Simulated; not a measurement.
# KH, r2SCAN: a self-consistent calculation at fixed positions

Program: an electronic-structure code (development build), plane waves with its own PAW datasets. The cell is a known structure type with other elements put in, at an estimated volume. It was generated, and needn't be a real material.

## Input

Lengths are in Å, energies in eV and positions fractional. Keys for the starting density, mixing and convergence are left out.

```yaml
crystal:
  lattice:
    - [0.0, 2.992848, 2.992848]
    - [2.992848, 0.0, 2.992848]
    - [2.992848, 2.992848, 0.0]
  atoms:
    - { symbol: K, position: [0.0, 0.0, 0.0] }
    - { symbol: H, position: [0.5, 0.5, 0.5] }
kpoints:
  mp_grid: { grid: [5, 5, 5], shift: [0.0, 0.0, 0.0] }
magnetization:
  spin_polarized: false
scf:
  occupations: { method: fermi_dirac }
  lower_state_search: "off"
hamiltonian:
  pseudopotentials: { kind: paw }
  xc: r2scan
basis:
  ecutwfc: 500
```

## Result

- Free energy: -1558.9552 eV per cell, -779.4776 eV per atom (its zero depends on the PAW datasets)
- Energy extrapolated to zero smearing: -1558.9552 eV per cell
- Valence electrons: 10
- k-points at the start of the run: 10
- Spin: not polarised

Electrons near each atom are the smooth valence density's integral over a sphere (radii in Å: K 1.40, H 0.66). The spheres may overlap, only waves up to 11 Å⁻¹ are summed, and the values aren't ionic charges.

| Atom | Electrons |
|---|---|
| K 1 | 7.80 |
| H 2 | 0.59 |

Long-wave Fourier components of the smooth valence density, as its integral over the cell times exp(-iG·r), in electrons:

| h k l | d, Å | Re | Im |
|---|---|---|---|
| 0 0 1 | 3.456 | 4.71 | 0.00 |
| 0 1 0 | 3.456 | 4.71 | 0.00 |
| 1 0 0 | 3.456 | 4.71 | 0.00 |
| 1 1 1 | 3.456 | 4.71 | 0.00 |
| 0 1 1 | 2.993 | 5.90 | 0.00 |
| 1 0 1 | 2.993 | 5.90 | 0.00 |
| 1 1 0 | 2.993 | 5.90 | 0.00 |
| 0 1 -1 | 2.116 | 3.74 | 0.00 |
| 1 0 -1 | 2.116 | 3.74 | 0.00 |
| 1 1 2 | 2.116 | 3.74 | 0.00 |
| 1 2 1 | 2.116 | 3.74 | 0.00 |
| 1 -1 0 | 2.116 | 3.74 | 0.00 |
| 2 1 1 | 2.116 | 3.74 | 0.00 |
| 0 1 2 | 1.805 | 2.03 | 0.00 |

This state isn't known to be the ground state.
